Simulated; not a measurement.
# Ca4Cd2As4, PBEsol: a self-consistent calculation at fixed positions

Program: an electronic-structure code (development build), plane waves with its own PAW datasets. The cell is a known structure type with other elements put in, at an estimated volume. It was generated, and needn't be a real material.

## Input

Lengths are in Å, energies in eV and positions fractional. Keys for the starting density, mixing and convergence are left out.

```yaml
crystal:
  lattice:
    - [4.349983, 0.0, 0.0]
    - [2.174991, -8.269654, 0.0]
    - [0.0, 0.0, -7.424784]
  atoms:
    - { symbol: Ca, position: [0.29708, 0.40584, 0.39476] }
    - { symbol: Ca, position: [0.70292, 0.59416, 0.89476] }
    - { symbol: Ca, position: [0.46603, 0.06794, 0.73448] }
    - { symbol: Ca, position: [0.53397, 0.93206, 0.23448] }
    - { symbol: Cd, position: [0.09575, 0.8085, 0.57788] }
    - { symbol: Cd, position: [0.90425, 0.1915, 0.07788] }
    - { symbol: As, position: [0.06294, 0.87412, 0.94128] }
    - { symbol: As, position: [0.93706, 0.12588, 0.44128] }
    - { symbol: As, position: [0.32509, 0.34982, 0.98596] }
    - { symbol: As, position: [0.67491, 0.65018, 0.48596] }
kpoints:
  mp_grid: { grid: [4, 2, 3], shift: [0.5, 0.0, 0.0] }
magnetization:
  spin_polarized: false
scf:
  occupations: { method: methfessel_paxton, width: 0.071 }
  lower_state_search: "off"
hamiltonian:
  pseudopotentials: { kind: paw }
  xc: pbesol
basis:
  ecutwfc: 420
```

## Result

- Free energy: -42804.4450 eV per cell, -4280.4445 eV per atom (its zero depends on the PAW datasets)
- Energy extrapolated to zero smearing: -42804.4450 eV per cell
- Valence electrons: 140
- k-points at the start of the run: 8
- Spin: not polarised

Electrons near each atom are the smooth valence density's integral over a sphere (radii in Å: Ca 1.40, Cd 1.40, As 1.40). The spheres may overlap, only waves up to 11 Å⁻¹ are summed, and the values aren't ionic charges.

| Atom | Electrons |
|---|---|
| Ca 1 | 8.36 |
| Ca 2 | 8.36 |
| Ca 3 | 8.43 |
| Ca 4 | 8.43 |
| Cd 5 | 18.85 |
| Cd 6 | 18.85 |
| As 7 | 14.07 |
| As 8 | 14.07 |
| As 9 | 14.12 |
| As 10 | 14.12 |

Long-wave Fourier components of the smooth valence density, as the integral over the cell of the density times exp(-iG·r), in electrons:

| h k l | d, Å | Re | Im |
|---|---|---|---|
| 0 1 0 | 8.270 | 18.3 | 0.00 |
| 0 1 1 | 5.525 | -19.1 | -24.9 |
| 0 1 -1 | 5.525 | 19.1 | -24.9 |
| 1 0 0 | 4.207 | 19.9 | 0.00 |
| 1 1 0 | 4.207 | 19.9 | 0.00 |
| 0 2 0 | 4.135 | -17.0 | 0.00 |
| 0 0 2 | 3.712 | 46.9 | 4.41 |
| 1 0 1 | 3.660 | 8.06 | -3.39 |
| 1 0 -1 | 3.660 | -8.06 | -3.39 |
| 1 1 1 | 3.660 | -8.06 | 3.39 |
| 1 1 -1 | 3.660 | 8.06 | 3.39 |
| 0 2 1 | 3.612 | -2.59 | 16.4 |
| 0 2 -1 | 3.612 | 2.59 | 16.4 |
| 1 2 0 | 3.415 | 22.7 | 0.00 |

This state isn't known to be the ground state.
